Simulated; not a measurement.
# Nb3Mn3Ge3, PBE: a self-consistent calculation at fixed positions

Program: an electronic-structure code (development build), plane waves with its own PAW datasets. The cell is disordered. It was generated, and needn't be a real material.

## Input

Lengths are in Å, energies in eV and positions fractional. Keys for the starting density, mixing and convergence are left out.

```yaml
crystal:
  lattice:
    - [5.088321, 0.122852, -0.566431]
    - [0.376448, 5.065563, 0.94996]
    - [0.083999, 0.290648, 6.04859]
  atoms:
    - { symbol: Nb, position: [0.545252, 0.689872, 0.144769] }
    - { symbol: Nb, position: [0.081108, 0.421174, 0.415294] }
    - { symbol: Nb, position: [0.217416, 0.865397, 0.635691] }
    - { symbol: Mn, position: [0.043177, 0.933216, 0.031796] }
    - { symbol: Mn, position: [0.720724, 0.724846, 0.574879] }
    - { symbol: Mn, position: [0.933834, 0.441777, 0.966789] }
    - { symbol: Ge, position: [0.745249, 0.194518, 0.697948] }
    - { symbol: Ge, position: [0.351391, 0.346076, 0.817413] }
    - { symbol: Ge, position: [0.579289, 0.175554, 0.327539] }
kpoints:
  mp_grid: { grid: [4, 4, 3], shift: [0.5, 0.5, 0.5] }
magnetization:
  spin_polarized: false
scf:
  occupations: { method: fermi_dirac }
  lower_state_search: "off"
hamiltonian:
  pseudopotentials: { kind: paw }
  xc: pbe
basis:
  ecutwfc: 420
```

## Result

- Free energy: -38233.7432 eV per cell, -4248.1937 eV per atom (its zero depends on the PAW datasets)
- Energy extrapolated to zero smearing: -38233.5137 eV per cell
- Valence electrons: 126
- k-points at the start of the run: 24
- Spin: not polarised

Electrons near each atom are the smooth valence density's integral over a sphere (radii in Å: Nb 1.40, Mn 1.40, Ge 1.40). The spheres may overlap, only waves up to 11 Å⁻¹ are summed, and the values aren't ionic charges.

| Atom | Electrons |
|---|---|
| Nb 1 | 11.21 |
| Nb 2 | 11.36 |
| Nb 3 | 11.31 |
| Mn 4 | 14.40 |
| Mn 5 | 14.67 |
| Mn 6 | 14.61 |
| Ge 7 | 13.38 |
| Ge 8 | 13.16 |
| Ge 9 | 13.12 |

Long-wave Fourier components of the smooth valence density, as its integral over the cell times exp(-iG·r), in electrons:

| h k l | d, Å | Re | Im |
|---|---|---|---|
| 0 0 1 | 5.851 | -0.10 | 12.5 |
| 1 0 0 | 5.072 | 5.30 | 10.7 |
| 0 1 0 | 5.001 | -5.56 | -6.19 |
| 0 1 1 | 4.354 | 1.51 | -2.25 |
| 1 0 -1 | 4.075 | 11.6 | -13.3 |
| 1 1 0 | 3.756 | -1.24 | 2.24 |
| 1 0 1 | 3.629 | 14.4 | -2.79 |
| 0 1 -1 | 3.417 | -8.60 | -0.11 |
| 1 -1 0 | 3.394 | -3.31 | -4.06 |
| 1 1 1 | 3.306 | 7.63 | -1.56 |
| 1 -1 -1 | 3.302 | 5.05 | -7.64 |
| 1 1 -1 | 3.033 | 12.4 | -11.4 |
| 0 0 2 | 2.926 | 6.33 | -5.95 |
| 0 1 2 | 2.841 | 26.2 | 4.35 |

This state isn't known to be the ground state.
